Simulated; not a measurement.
# O6B2Hg6, r2SCAN: a self-consistent calculation at fixed positions

Program: an electronic-structure code (development build), plane waves with its own PAW datasets. The cell is a known structure type with other elements put in, at an estimated volume. It was generated, and needn't be a real material.

## Input

Lengths are in Å, energies in eV and positions fractional. Keys for the starting density, mixing and convergence are left out.

```yaml
crystal:
  lattice:
    - [9.058096, 0.0, 0.0]
    - [-4.529048, 7.844546, 0.0]
    - [0.0, 0.0, 3.686718]
  atoms:
    - { symbol: O, position: [0.5695, 0.1593, 0.25] }
    - { symbol: O, position: [0.4102, 0.5695, 0.75] }
    - { symbol: O, position: [0.8407, 0.4102, 0.25] }
    - { symbol: O, position: [0.4305, 0.8407, 0.75] }
    - { symbol: O, position: [0.5898, 0.4305, 0.25] }
    - { symbol: O, position: [0.1593, 0.5898, 0.75] }
    - { symbol: B, position: [0.6667, 0.3333, 0.25] }
    - { symbol: B, position: [0.3334, 0.6667, 0.75] }
    - { symbol: Hg, position: [0.2963, 0.3551, 0.25] }
    - { symbol: Hg, position: [0.9412, 0.2963, 0.75] }
    - { symbol: Hg, position: [0.6449, 0.9412, 0.25] }
    - { symbol: Hg, position: [0.7037, 0.6449, 0.75] }
    - { symbol: Hg, position: [0.0588, 0.7037, 0.25] }
    - { symbol: Hg, position: [0.3551, 0.0588, 0.75] }
kpoints:
  mp_grid: { grid: [3, 3, 5], shift: [0.0, 0.0, 0.5] }
magnetization:
  spin_polarized: false
scf:
  occupations: { method: fermi_dirac }
  lower_state_search: "off"
hamiltonian:
  pseudopotentials: { kind: paw }
  xc: r2scan
basis:
  ecutwfc: 500
```

## Result

- Free energy: -86687.7115 eV per cell, -6191.9794 eV per atom (its zero depends on the PAW datasets)
- Energy extrapolated to zero smearing: -86687.6619 eV per cell
- Valence electrons: 162
- k-points at the start of the run: 15
- Spin: not polarised

Electrons near each atom are the smooth valence density's integral over a sphere (radii in Å: O 0.95, B 1.15, Hg 1.40). The spheres may overlap, only waves up to 11 Å⁻¹ are summed, and the values aren't ionic charges.

| Atom | Electrons |
|---|---|
| O 1 | 5.81 |
| O 2 | 5.81 |
| O 3 | 5.81 |
| O 4 | 5.81 |
| O 5 | 5.81 |
| O 6 | 5.81 |
| B 7 | 5.43 |
| B 8 | 5.43 |
| Hg 9 | 18.35 |
| Hg 10 | 18.35 |
| Hg 11 | 18.35 |
| Hg 12 | 18.35 |
| Hg 13 | 18.35 |
| Hg 14 | 18.35 |

Long-wave Fourier components of the smooth valence density, as its integral over the cell times exp(-iG·r), in electrons:

| h k l | d, Å | Re | Im |
|---|---|---|---|
| 0 1 0 | 7.845 | -15.3 | 0.00 |
| 1 0 0 | 7.845 | -15.3 | 0.00 |
| 1 -1 0 | 7.845 | -15.3 | 0.00 |
| 1 1 0 | 4.529 | -30.5 | 0.00 |
| 1 -2 0 | 4.529 | -30.5 | 0.00 |
| 2 -1 0 | 4.529 | -30.5 | 0.00 |
| 0 2 0 | 3.922 | -5.35 | 0.00 |
| 2 0 0 | 3.922 | -5.35 | 0.00 |
| 2 -2 0 | 3.922 | -5.35 | 0.00 |
| 0 1 1 | 3.337 | -5.37 | 0.00 |
| 0 1 -1 | 3.337 | 5.37 | 0.00 |
| 1 0 1 | 3.337 | 5.37 | 0.00 |
| 1 0 -1 | 3.337 | -5.37 | 0.00 |
| 1 -1 1 | 3.337 | -5.37 | 0.00 |

This state isn't known to be the ground state.
